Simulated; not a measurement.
# Tb2In2S4I2, r2SCAN: a self-consistent calculation at fixed positions

Program: an electronic-structure code (development build), plane waves with its own PAW datasets. The cell is a known structure type with other elements put in, at an estimated volume. It was generated, and needn't be a real material.

## Input

Lengths are in Å, energies in eV and positions fractional. Keys for the starting density, mixing and convergence are left out.

```yaml
crystal:
  lattice:
    - [4.35197872, 0.0, 0.0]
    - [0.0, 4.35764112, 0.0]
    - [0.0, 0.0, 13.85255806]
  atoms:
    - { symbol: Tb, position: [0.25, 0.25, 0.09587], spin: 6.0 }
    - { symbol: Tb, position: [0.75, 0.75, 0.90413], spin: 6.0 }
    - { symbol: In, position: [0.25, 0.25, 0.6086] }
    - { symbol: In, position: [0.75, 0.75, 0.3914] }
    - { symbol: S, position: [0.25, 0.25, 0.4125] }
    - { symbol: S, position: [0.75, 0.75, 0.5875] }
    - { symbol: S, position: [0.25, 0.25, 0.7944] }
    - { symbol: S, position: [0.75, 0.75, 0.2056] }
    - { symbol: I, position: [0.75, 0.25, 0.0] }
    - { symbol: I, position: [0.25, 0.75, 0.0] }
kpoints:
  mp_grid: { grid: [4, 4, 2], shift: [0.0, 0.0, 0.5] }
magnetization:
  spin_polarized: true
scf:
  occupations: { method: fermi_dirac, width: 0.0607 }
hamiltonian:
  pseudopotentials: { kind: paw }
  xc: r2scan
basis:
  ecutwfc: 500
```

## Result

- Free energy: -49815.0407 eV per cell, -4981.5041 eV per atom (its zero depends on the PAW datasets)
- Energy extrapolated to zero smearing: -49814.9960 eV per cell
- Valence electrons: 122
- k-points at the start of the run: 16 (the crystal's symmetry wasn't imposed)
- Spin: collinear
- Total spin moment of the cell: about 11.3 μB

Electrons near each atom are the smooth valence density's integral over a sphere (radii in Å: Tb 1.40, In 1.40, S 1.32, I 1.40). The spheres may overlap, only waves up to 11 Å⁻¹ are summed, and the values aren't ionic charges. The spin moments are the program's own, from other spheres that don't overlap.

| Atom | Electrons | Spin moment, μB |
|---|---|---|
| Tb 1 | 17.40 | 5.59 |
| Tb 2 | 17.40 | 5.59 |
| In 3 | 11.14 | 0.01 |
| In 4 | 11.14 | 0.01 |
| S 5 | 5.13 | 0.01 |
| S 6 | 5.13 | 0.01 |
| S 7 | 5.20 | -0.02 |
| S 8 | 5.20 | -0.02 |
| I 9 | 15.85 | -0.02 |
| I 10 | 15.85 | -0.02 |

Long-wave Fourier components of the smooth valence density, as its integral over the cell times exp(-iG·r), in electrons:

| h k l | d, Å | Re | Im |
|---|---|---|---|
| 0 0 1 | 13.853 | 37.1 | 0.00 |
| 0 0 2 | 6.926 | 42.8 | 0.00 |
| 0 0 3 | 4.617 | 23.1 | 0.00 |
| 0 1 1 | 4.157 | -0.60 | 0.00 |
| 0 1 -1 | 4.157 | 0.61 | 0.00 |
| 1 0 1 | 4.152 | -0.61 | 0.00 |
| 1 0 -1 | 4.152 | 0.60 | 0.00 |
| 0 1 2 | 3.688 | -31.8 | 0.00 |
| 0 1 -2 | 3.688 | 31.8 | 0.00 |
| 1 0 2 | 3.685 | -31.8 | 0.00 |
| 1 0 -2 | 3.685 | 31.8 | 0.00 |
| 0 0 4 | 3.463 | -12.4 | 0.00 |
| 0 1 3 | 3.169 | -19.4 | 0.00 |
| 0 1 -3 | 3.169 | 19.4 | 0.00 |

This state isn't known to be the ground state. An open f shell has many self-consistent states, and a run often ends in a higher one.
